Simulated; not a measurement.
# TbSi2Au2, revPBE: a self-consistent calculation at fixed positions

Program: an electronic-structure code (development build), plane waves with its own PAW datasets. The cell is a known structure type with other elements put in, then strained and with its atoms displaced. It was generated, and needn't be a real material.

## Input

Lengths are in Å, energies in eV and positions fractional. Keys for the starting density, mixing and convergence are left out.

```yaml
crystal:
  lattice:
    - [-0.030705, 4.436227, 0.008492]
    - [4.333377, -0.030705, 0.015761]
    - [2.132838, 2.192794, -5.07033]
  atoms:
    - { symbol: Tb, position: [0.986078, 0.997798, 0.001681] }
    - { symbol: Si, position: [0.410291, 0.417772, 0.206234] }
    - { symbol: Si, position: [0.600973, 0.596157, 0.785423] }
    - { symbol: Au, position: [0.730104, 0.240758, 0.538477] }
    - { symbol: Au, position: [0.2535, 0.739857, 0.527088] }
kpoints:
  mp_grid: { grid: [5, 5, 4], shift: [0.0, 0.5, 0.0] }
magnetization:
  spin_polarized: false
scf:
  occupations: { method: fermi_dirac }
  lower_state_search: "off"
hamiltonian:
  pseudopotentials: { kind: paw }
  xc: revpbe
basis:
  ecutwfc: 420
```

## Result

- Free energy: -37543.9062 eV per cell, -7508.7812 eV per atom (its zero depends on the PAW datasets)
- Energy extrapolated to zero smearing: -37543.4748 eV per cell
- Valence electrons: 65
- k-points at the start of the run: 51
- Spin: not polarised

Electrons near each atom are the smooth valence density's integral over a sphere (radii in Å: Tb 1.40, Si 1.40, Au 1.40). The spheres may overlap, only waves up to 11 Å⁻¹ are summed, and the values aren't ionic charges.

| Atom | Electrons |
|---|---|
| Tb 1 | 16.80 |
| Si 2 | 3.46 |
| Si 3 | 3.75 |
| Au 4 | 17.96 |
| Au 5 | 17.94 |

Long-wave Fourier components of the smooth valence density, as its integral over the cell times exp(-iG·r), in electrons:

| h k l | d, Å | Re | Im |
|---|---|---|---|
| 0 0 1 | 5.082 | -14.2 | 6.38 |
| 1 0 0 | 4.072 | 8.56 | 1.24 |
| 1 0 1 | 4.060 | 12.1 | 0.98 |
| 0 1 0 | 3.997 | 10.5 | 0.33 |
| 0 1 1 | 3.975 | 12.2 | -0.04 |
| 1 -1 0 | 3.122 | -9.85 | 1.13 |
| 1 1 1 | 3.078 | -9.81 | 3.22 |
| 1 0 -1 | 2.698 | 13.3 | 1.61 |
| 1 0 2 | 2.688 | 11.1 | 0.73 |
| 0 1 -1 | 2.679 | 10.3 | 0.05 |
| 1 -1 1 | 2.663 | 31.3 | -3.77 |
| 0 1 2 | 2.660 | 9.66 | 0.47 |
| 1 -1 -1 | 2.657 | 31.1 | 4.92 |
| 1 1 0 | 2.642 | 31.4 | 3.31 |

This state isn't known to be the ground state.
